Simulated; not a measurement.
# BaZn4As3, PBE: a self-consistent calculation at fixed positions

Program: an electronic-structure code (development build), plane waves with its own PAW datasets. The cell is a known structure type with other elements put in, at an estimated volume. It was generated, and needn't be a real material.

## Input

Lengths are in Å, energies in eV and positions fractional. Keys for the starting density, mixing and convergence are left out.

```yaml
crystal:
  lattice:
    - [4.094194, 0.0, 0.0]
    - [0.0, 4.094194, 0.0]
    - [0.0, 0.0, 10.356726]
  atoms:
    - { symbol: Ba, position: [0.0, 0.0, 0.5] }
    - { symbol: Zn, position: [0.0, 0.5, 0.15487] }
    - { symbol: Zn, position: [0.5, 0.0, 0.15487] }
    - { symbol: Zn, position: [0.0, 0.5, 0.84513] }
    - { symbol: Zn, position: [0.5, 0.0, 0.84513] }
    - { symbol: As, position: [0.5, 0.5, 0.28373] }
    - { symbol: As, position: [0.5, 0.5, 0.71627] }
    - { symbol: As, position: [0.0, 0.0, 0.0] }
kpoints:
  mp_grid: { grid: [5, 5, 2], shift: [0.0, 0.0, 0.5] }
magnetization:
  spin_polarized: false
scf:
  occupations: { method: fermi_dirac }
  lower_state_search: "off"
hamiltonian:
  pseudopotentials: { kind: paw }
  xc: pbe
basis:
  ecutwfc: 420
```

## Result

- Free energy: -33796.4631 eV per cell, -4224.5579 eV per atom (its zero depends on the PAW datasets)
- Energy extrapolated to zero smearing: -33796.4243 eV per cell
- Valence electrons: 103
- k-points at the start of the run: 6
- Spin: not polarised

Electrons near each atom are the smooth valence density's integral over a sphere (radii in Å: Ba 1.40, Zn 1.40, As 1.40). The spheres may overlap, only waves up to 11 Å⁻¹ are summed, and the values aren't ionic charges.

| Atom | Electrons |
|---|---|
| Ba 1 | 7.38 |
| Zn 2 | 11.35 |
| Zn 3 | 11.35 |
| Zn 4 | 11.35 |
| Zn 5 | 11.35 |
| As 6 | 14.22 |
| As 7 | 14.22 |
| As 8 | 14.33 |

Long-wave Fourier components of the smooth valence density, as its integral over the cell times exp(-iG·r), in electrons:

| h k l | d, Å | Re | Im |
|---|---|---|---|
| 0 0 1 | 10.357 | 25.4 | 0.00 |
| 0 0 2 | 5.178 | -19.4 | 0.00 |
| 0 1 0 | 4.094 | -6.76 | 0.00 |
| 1 0 0 | 4.094 | -6.76 | 0.00 |
| 0 1 1 | 3.808 | 11.6 | 0.00 |
| 0 1 -1 | 3.808 | 11.6 | 0.00 |
| 1 0 1 | 3.808 | 11.6 | 0.00 |
| 1 0 -1 | 3.808 | 11.6 | 0.00 |
| 0 0 3 | 3.452 | -15.4 | 0.00 |
| 0 1 2 | 3.212 | 33.6 | 0.00 |
| 0 1 -2 | 3.212 | 33.6 | 0.00 |
| 1 0 2 | 3.212 | 33.6 | 0.00 |
| 1 0 -2 | 3.212 | 33.6 | 0.00 |
| 1 1 0 | 2.895 | -0.30 | 0.00 |

This state isn't known to be the ground state.
